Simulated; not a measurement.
# Sb2Tl4Hf2S8, r2SCAN: a self-consistent calculation at fixed positions

Program: an electronic-structure code (development build), plane waves with its own PAW datasets. The cell is a known structure type with other elements put in, at an estimated volume. It was generated, and needn't be a real material.

## Input

Lengths are in Å, energies in eV and positions fractional. Keys for the starting density, mixing and convergence are left out.

```yaml
crystal:
  lattice:
    - [0.0, 8.288159, 0.0]
    - [7.800966, -4.14408, 0.0]
    - [2.234633, 0.0, -6.445609]
  atoms:
    - { symbol: Sb, position: [0.62245, 0.0, 0.75] }
    - { symbol: Sb, position: [0.37755, 0.0, 0.25] }
    - { symbol: Tl, position: [0.62211, 0.4962, 0.77141] }
    - { symbol: Tl, position: [0.12591, 0.5038, 0.72859] }
    - { symbol: Tl, position: [0.37789, 0.5038, 0.22859] }
    - { symbol: Tl, position: [0.87409, 0.4962, 0.27141] }
    - { symbol: Hf, position: [0.12311, 0.0, 0.75] }
    - { symbol: Hf, position: [0.87689, 0.0, 0.25] }
    - { symbol: S, position: [0.20173, 0.19744, 0.99644] }
    - { symbol: S, position: [0.00429, 0.80256, 0.50356] }
    - { symbol: S, position: [0.79827, 0.80256, 0.00356] }
    - { symbol: S, position: [0.99571, 0.19744, 0.49644] }
    - { symbol: S, position: [0.45103, 0.21746, 0.5331] }
    - { symbol: S, position: [0.23357, 0.78254, 0.9669] }
    - { symbol: S, position: [0.54897, 0.78254, 0.4669] }
    - { symbol: S, position: [0.76643, 0.21746, 0.0331] }
kpoints:
  mp_grid: { grid: [3, 3, 3], shift: [0.0, 0.0, 0.5] }
magnetization:
  spin_polarized: false
scf:
  occupations: { method: fermi_dirac }
  lower_state_search: "off"
hamiltonian:
  pseudopotentials: { kind: paw }
  xc: r2scan
basis:
  ecutwfc: 500
```

## Result

- Free energy: -97557.4047 eV per cell, -6097.3378 eV per atom (its zero depends on the PAW datasets)
- Energy extrapolated to zero smearing: -97557.2689 eV per cell
- Valence electrons: 182
- k-points at the start of the run: 10
- Spin: not polarised

Electrons near each atom are the smooth valence density's integral over a sphere (radii in Å: Sb 1.40, Tl 1.40, Hf 1.40, S 1.32). The spheres may overlap, only waves up to 11 Å⁻¹ are summed, and the values aren't ionic charges.

| Atom | Electrons |
|---|---|
| Sb 1 | 12.73 |
| Sb 2 | 12.73 |
| Tl 3 | 11.17 |
| Tl 4 | 11.17 |
| Tl 5 | 11.17 |
| Tl 6 | 11.17 |
| Hf 7 | 23.74 |
| Hf 8 | 23.74 |
| S 9 | 5.33 |
| S 10 | 5.33 |
| S 11 | 5.33 |
| S 12 | 5.33 |
| S 13 | 5.26 |
| S 14 | 5.26 |
| S 15 | 5.26 |
| S 16 | 5.26 |

Long-wave Fourier components of the smooth valence density, as its integral over the cell times exp(-iG·r), in electrons:

| h k l | d, Å | Re | Im |
|---|---|---|---|
| 0 1 0 | 7.371 | 39.8 | 0.00 |
| 1 -1 0 | 7.224 | 19.2 | 0.00 |
| 1 0 0 | 7.224 | 19.2 | 0.00 |
| 1 0 1 | 5.246 | 16.3 | 0.00 |
| 1 -1 -1 | 5.246 | -16.3 | 0.00 |
| 1 -1 1 | 4.467 | 17.3 | 0.00 |
| 1 0 -1 | 4.467 | -17.3 | 0.00 |
| 1 1 0 | 4.227 | 15.0 | 0.00 |
| 1 -2 0 | 4.227 | 15.0 | 0.00 |
| 2 -1 0 | 4.144 | -0.80 | 0.00 |
| 1 1 1 | 4.104 | 16.9 | 0.00 |
| 1 -2 -1 | 4.104 | -16.9 | 0.00 |
| 0 2 0 | 3.685 | 68.2 | 0.00 |
| 2 -2 0 | 3.612 | 2.07 | 0.00 |

This state isn't known to be the ground state.
